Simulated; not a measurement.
# Tb6P2O8, PBE: a self-consistent calculation at fixed positions

Program: an electronic-structure code (development build), plane waves with its own PAW datasets. The cell is a known structure type with other elements put in, then strained and with its atoms displaced. It was generated, and needn't be a real material.

## Input

Lengths are in Å, energies in eV and positions fractional. Keys for the starting density, mixing and convergence are left out.

```yaml
crystal:
  lattice:
    - [6.971786, -0.01603, 0.001057]
    - [-0.013735, 5.888422, -0.009965]
    - [0.00084, -0.009234, 5.483679]
  atoms:
    - { symbol: Tb, position: [0.249481, 0.321372, 0.985251] }
    - { symbol: Tb, position: [0.251141, 0.672561, 0.48483] }
    - { symbol: Tb, position: [0.754946, 0.331798, 0.98365] }
    - { symbol: Tb, position: [0.746957, 0.673918, 0.486151] }
    - { symbol: Tb, position: [0.500458, 0.8497, 0.992135] }
    - { symbol: Tb, position: [0.00187, 0.160339, 0.486986] }
    - { symbol: P, position: [0.998082, 0.82601, 0.995565] }
    - { symbol: P, position: [0.497084, 0.173579, 0.509328] }
    - { symbol: O, position: [0.212725, 0.681052, 0.897116] }
    - { symbol: O, position: [0.289586, 0.311638, 0.394066] }
    - { symbol: O, position: [0.788824, 0.693951, 0.898188] }
    - { symbol: O, position: [0.708335, 0.310157, 0.395988] }
    - { symbol: O, position: [0.000258, 0.103509, 0.899416] }
    - { symbol: O, position: [0.50317, 0.896081, 0.398286] }
    - { symbol: O, position: [0.503475, 0.188105, 0.81501] }
    - { symbol: O, position: [0.005301, 0.828544, 0.318694] }
kpoints:
  mp_grid: { grid: [3, 3, 4], shift: [0.5, 0.5, 0.0] }
magnetization:
  spin_polarized: false
scf:
  occupations: { method: fermi_dirac }
  lower_state_search: "off"
hamiltonian:
  pseudopotentials: { kind: paw }
  xc: pbe
basis:
  ecutwfc: 420
```

## Result

- Free energy: -65690.8290 eV per cell, -4105.6768 eV per atom (its zero depends on the PAW datasets)
- Energy extrapolated to zero smearing: -65688.7979 eV per cell
- Valence electrons: 172
- k-points at the start of the run: 19
- Spin: not polarised

Electrons near each atom are the smooth valence density's integral over a sphere (radii in Å: Tb 1.40, P 1.39, O 0.95). The spheres may overlap, only waves up to 11 Å⁻¹ are summed, and the values aren't ionic charges.

| Atom | Electrons |
|---|---|
| Tb 1 | 17.33 |
| Tb 2 | 17.29 |
| Tb 3 | 17.31 |
| Tb 4 | 17.27 |
| Tb 5 | 17.25 |
| Tb 6 | 17.27 |
| P 7 | 6.44 |
| P 8 | 6.58 |
| O 9 | 5.76 |
| O 10 | 5.79 |
| O 11 | 5.81 |
| O 12 | 5.77 |
| O 13 | 5.83 |
| O 14 | 5.82 |
| O 15 | 5.91 |
| O 16 | 5.85 |

Long-wave Fourier components of the smooth valence density, as its integral over the cell times exp(-iG·r), in electrons:

| h k l | d, Å | Re | Im |
|---|---|---|---|
| 1 0 0 | 6.972 | -0.02 | -0.20 |
| 0 1 0 | 5.888 | -3.58 | -0.85 |
| 0 0 1 | 5.484 | 0.03 | -0.13 |
| 1 -1 0 | 4.509 | 0.41 | 12.0 |
| 1 1 0 | 4.488 | -1.03 | -12.7 |
| 1 0 1 | 4.311 | -15.0 | -1.82 |
| 1 0 -1 | 4.309 | -14.0 | 2.39 |
| 0 1 -1 | 4.020 | -3.37 | -15.0 |
| 0 1 1 | 4.006 | 4.24 | -16.2 |
| 1 -1 1 | 3.487 | -8.90 | -1.91 |
| 2 0 0 | 3.486 | -19.2 | -0.61 |
| 1 -1 -1 | 3.478 | -10.2 | 0.51 |
| 1 1 -1 | 3.477 | -9.56 | 1.06 |
| 1 1 1 | 3.469 | -10.9 | -1.46 |

This state isn't known to be the ground state.
